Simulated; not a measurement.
# Hf2Si2Se2, PBE with spin-orbit coupling: a self-consistent calculation at fixed positions

Program: an electronic-structure code (development build), plane waves with its own PAW datasets. The cell matches entry 1538433 of the Crystallography Open Database, at 0.984 times its volume per atom.

## Input

Lengths are in Å, energies in eV and positions fractional. Keys for the starting density, mixing and convergence are left out.

```yaml
crystal:
  lattice:
    - [3.6103, 0.0, 0.0]
    - [0.0, 3.6103, 0.0]
    - [0.0, 0.0, 8.274847]
  atoms:
    - { symbol: Hf, position: [0.0, 0.5, 0.259] }
    - { symbol: Hf, position: [0.5, 0.0, 0.741] }
    - { symbol: Si, position: [0.0, 0.0, 0.0] }
    - { symbol: Si, position: [0.5, 0.5, 0.0] }
    - { symbol: Se, position: [0.0, 0.5, 0.615] }
    - { symbol: Se, position: [0.5, 0.0, 0.385] }
kpoints:
  mp_grid: { grid: [5, 5, 2], shift: [0.0, 0.0, 0.0] }
magnetization:
  noncollinear: true
  spin_orbit: true
scf:
  occupations: { method: methfessel_paxton, width: 0.0151 }
hamiltonian:
  pseudopotentials: { kind: paw_fr }
  xc: pbe
basis:
  ecutwfc: 420
```

## Result

- Free energy: -43695.9034 eV per cell, -7282.6506 eV per atom (its zero depends on the PAW datasets)
- Energy extrapolated to zero smearing: -43695.9033 eV per cell
- Valence electrons: 92
- k-points at the start of the run: 12
- Spin: spinor wavefunctions, with every site's spin moment under 0.01 μB

Electrons near each atom are the smooth valence density's integral over a sphere (radii in Å: Hf 1.40, Si 1.40, Se 1.40). The spheres may overlap, only waves up to 11 Å⁻¹ are summed, and the values aren't ionic charges.

| Atom | Electrons |
|---|---|
| Hf 1 | 24.00 |
| Hf 2 | 24.00 |
| Si 3 | 3.56 |
| Si 4 | 3.56 |
| Se 5 | 15.23 |
| Se 6 | 15.23 |

Long-wave Fourier components of the smooth valence density, as its integral over the cell times exp(-iG·r), in electrons:

| h k l | d, Å | Re | Im |
|---|---|---|---|
| 0 0 1 | 8.275 | -18.5 | 0.00 |
| 0 0 2 | 4.137 | -33.5 | 0.00 |
| 0 1 1 | 3.309 | 0.00 | 21.6 |
| 0 1 -1 | 3.309 | 0.00 | -21.6 |
| 1 0 1 | 3.309 | 0.00 | -21.6 |
| 1 0 -1 | 3.309 | 0.00 | 21.6 |
| 0 0 3 | 2.758 | 18.5 | 0.00 |
| 0 1 2 | 2.720 | 0.00 | 16.7 |
| 0 1 -2 | 2.720 | 0.00 | -16.7 |
| 1 0 2 | 2.720 | 0.00 | -16.7 |
| 1 0 -2 | 2.720 | 0.00 | 16.7 |
| 1 1 0 | 2.553 | -49.0 | 0.00 |
| 1 -1 0 | 2.553 | -49.0 | 0.00 |
| 1 1 1 | 2.439 | 16.7 | 0.00 |

This state isn't known to be the ground state.
